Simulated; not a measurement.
# Cr2K4N6, r2SCAN: a self-consistent calculation at fixed positions

Program: an electronic-structure code (development build), plane waves with its own PAW datasets. The cell is a known structure type with other elements put in, at an estimated volume. It was generated, and needn't be a real material.

## Input

Lengths are in Å, energies in eV and positions fractional. Keys for the starting density, mixing and convergence are left out.

```yaml
crystal:
  lattice:
    - [6.06758, 0.0, 0.0]
    - [2.741249, 5.612684, 0.0]
    - [2.587291, 1.033667, 6.323704]
  atoms:
    - { symbol: Cr, position: [0.14697, 0.44012, 0.80981] }
    - { symbol: Cr, position: [0.85303, 0.55988, 0.19019] }
    - { symbol: K, position: [0.58797, 0.68437, 0.67601] }
    - { symbol: K, position: [0.41203, 0.31563, 0.32399] }
    - { symbol: K, position: [0.15483, 0.95071, 0.19622] }
    - { symbol: K, position: [0.84517, 0.04929, 0.80378] }
    - { symbol: "N", position: [0.3941, 0.1319, 0.7533] }
    - { symbol: "N", position: [0.6059, 0.8681, 0.2467] }
    - { symbol: "N", position: [0.0949, 0.6718, 0.5725] }
    - { symbol: "N", position: [0.9051, 0.3282, 0.4275] }
    - { symbol: "N", position: [0.1901, 0.604, 0.0074] }
    - { symbol: "N", position: [0.8099, 0.396, 0.9926] }
kpoints:
  mp_grid: { grid: [4, 3, 3], shift: [0.5, 0.0, 0.0] }
magnetization:
  spin_polarized: false
scf:
  occupations: { method: methfessel_paxton, width: 0.1057 }
  lower_state_search: "off"
hamiltonian:
  pseudopotentials: { kind: paw }
  xc: r2scan
basis:
  ecutwfc: 500
```

## Result

- Free energy: -15240.8527 eV per cell, -1270.0711 eV per atom (its zero depends on the PAW datasets)
- Energy extrapolated to zero smearing: -15240.8538 eV per cell
- Valence electrons: 94
- k-points at the start of the run: 18
- Spin: not polarised

Electrons near each atom are the smooth valence density's integral over a sphere (radii in Å: Cr 1.40, K 1.40, N 1.02). The spheres may overlap, only waves up to 11 Å⁻¹ are summed, and the values aren't ionic charges.

| Atom | Electrons |
|---|---|
| Cr 1 | 13.97 |
| Cr 2 | 13.97 |
| K 3 | 7.91 |
| K 4 | 7.91 |
| K 5 | 7.90 |
| K 6 | 7.90 |
| N 7 | 4.56 |
| N 8 | 4.56 |
| N 9 | 4.58 |
| N 10 | 4.58 |
| N 11 | 4.60 |
| N 12 | 4.60 |

Long-wave Fourier components of the smooth valence density, as its integral over the cell times exp(-iG·r), in electrons:

| h k l | d, Å | Re | Im |
|---|---|---|---|
| 0 0 1 | 6.324 | 8.45 | 0.00 |
| 0 1 0 | 5.539 | -19.7 | 0.00 |
| 1 0 0 | 5.228 | 13.8 | 0.00 |
| 1 1 1 | 4.863 | -13.3 | 0.00 |
| 1 1 0 | 4.786 | -16.2 | 0.00 |
| 1 0 1 | 4.744 | 16.6 | 0.00 |
| 0 1 1 | 4.546 | -0.24 | 0.00 |
| 0 1 -1 | 3.869 | -7.73 | 0.00 |
| 1 0 -1 | 3.563 | 1.16 | 0.00 |
| 1 1 2 | 3.316 | 2.63 | 0.00 |
| 1 -1 0 | 3.249 | -6.38 | 0.00 |
| 1 1 -1 | 3.244 | 8.74 | 0.00 |
| 0 0 2 | 3.162 | -24.1 | 0.00 |
| 1 0 2 | 3.127 | 9.74 | 0.00 |

This state isn't known to be the ground state.
